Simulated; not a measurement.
# YLaGe2Cd2O8, a composed functional: a self-consistent calculation at fixed positions

Program: an electronic-structure code (development build), plane waves with its own PAW datasets. The cell is a crystal's, with a point defect. It was generated, and needn't be a real material.

## Input

Lengths are in Å, energies in eV and positions fractional. Keys for the starting density, mixing and convergence are left out.

```yaml
crystal:
  lattice:
    - [-8.994341, -0.036307, -0.042689]
    - [-0.004623, -4.579569, 2.820415]
    - [0.031365, 4.610885, 2.869965]
  atoms:
    - { symbol: "Y", position: [0.995327, 0.990178, 0.990738] }
    - { symbol: La, position: [0.507615, 0.987918, 0.003398] }
    - { symbol: Ge, position: [0.757149, 0.721915, 0.308751] }
    - { symbol: Ge, position: [0.255975, 0.31312, 0.752448] }
    - { symbol: Cd, position: [0.748462, 0.386811, 0.708118] }
    - { symbol: Cd, position: [0.241936, 0.710007, 0.363935] }
    - { symbol: O, position: [0.927392, 0.538788, 0.087635] }
    - { symbol: O, position: [0.074726, 0.069268, 0.511338] }
    - { symbol: O, position: [0.587257, 0.524985, 0.065916] }
    - { symbol: O, position: [0.40534, 0.065831, 0.530037] }
    - { symbol: O, position: [0.754179, 0.077138, 0.266821] }
    - { symbol: O, position: [0.249836, 0.259151, 0.059554] }
    - { symbol: O, position: [0.750708, 0.825979, 0.71672] }
    - { symbol: O, position: [0.254376, 0.681848, 0.801059] }
kpoints:
  mp_grid: { grid: [2, 4, 4], shift: [0.0, 0.0, 0.5] }
magnetization:
  spin_polarized: false
scf:
  occupations: { method: fermi_dirac }
  lower_state_search: "off"
hamiltonian:
  pseudopotentials: { kind: paw }
  xc: { exchange: r2scan, correlation: pbe }
total_charge: 1
basis:
  ecutwfc: 500
```

## Result

- Free energy: -39827.1000 eV per cell, -2844.7929 eV per atom (its zero depends on the PAW datasets)
- Energy extrapolated to zero smearing: -39827.0637 eV per cell
- Valence electrons: 137
- k-points at the start of the run: 16
- Spin: not polarised

Electrons near each atom are the smooth valence density's integral over a sphere (radii in Å: Y 1.40, La 1.40, Ge 1.40, Cd 1.40, O 0.95). The spheres may overlap, only waves up to 11 Å⁻¹ are summed, and the values aren't ionic charges.

| Atom | Electrons |
|---|---|
| Y 1 | 8.35 |
| La 2 | 7.89 |
| Ge 3 | 13.17 |
| Ge 4 | 13.60 |
| Cd 5 | 18.57 |
| Cd 6 | 18.58 |
| O 7 | 5.57 |
| O 8 | 5.53 |
| O 9 | 5.60 |
| O 10 | 5.62 |
| O 11 | 5.63 |
| O 12 | 5.69 |
| O 13 | 5.60 |
| O 14 | 5.61 |

Long-wave Fourier components of the smooth valence density, as its integral over the cell times exp(-iG·r), in electrons:

| h k l | d, Å | Re | Im |
|---|---|---|---|
| 1 0 0 | 8.994 | 1.81 | 0.49 |
| 0 0 1 | 4.861 | -0.91 | 3.97 |
| 0 1 0 | 4.814 | -4.80 | 6.44 |
| 0 1 -1 | 4.595 | -32.0 | 0.57 |
| 2 0 0 | 4.497 | -52.1 | 0.42 |
| 1 0 -1 | 4.299 | -0.58 | 6.89 |
| 1 0 1 | 4.255 | -0.39 | 1.78 |
| 1 -1 0 | 4.251 | 2.21 | -7.37 |
| 1 1 0 | 4.238 | -0.02 | -3.92 |
| 1 1 -1 | 4.105 | -17.5 | 2.85 |
| 1 -1 1 | 4.079 | 17.6 | 5.46 |
| 2 0 -1 | 3.321 | 23.3 | 7.58 |
| 2 -1 0 | 3.293 | 24.2 | 8.12 |
| 2 0 1 | 3.281 | 20.8 | -8.64 |

This state isn't known to be the ground state.
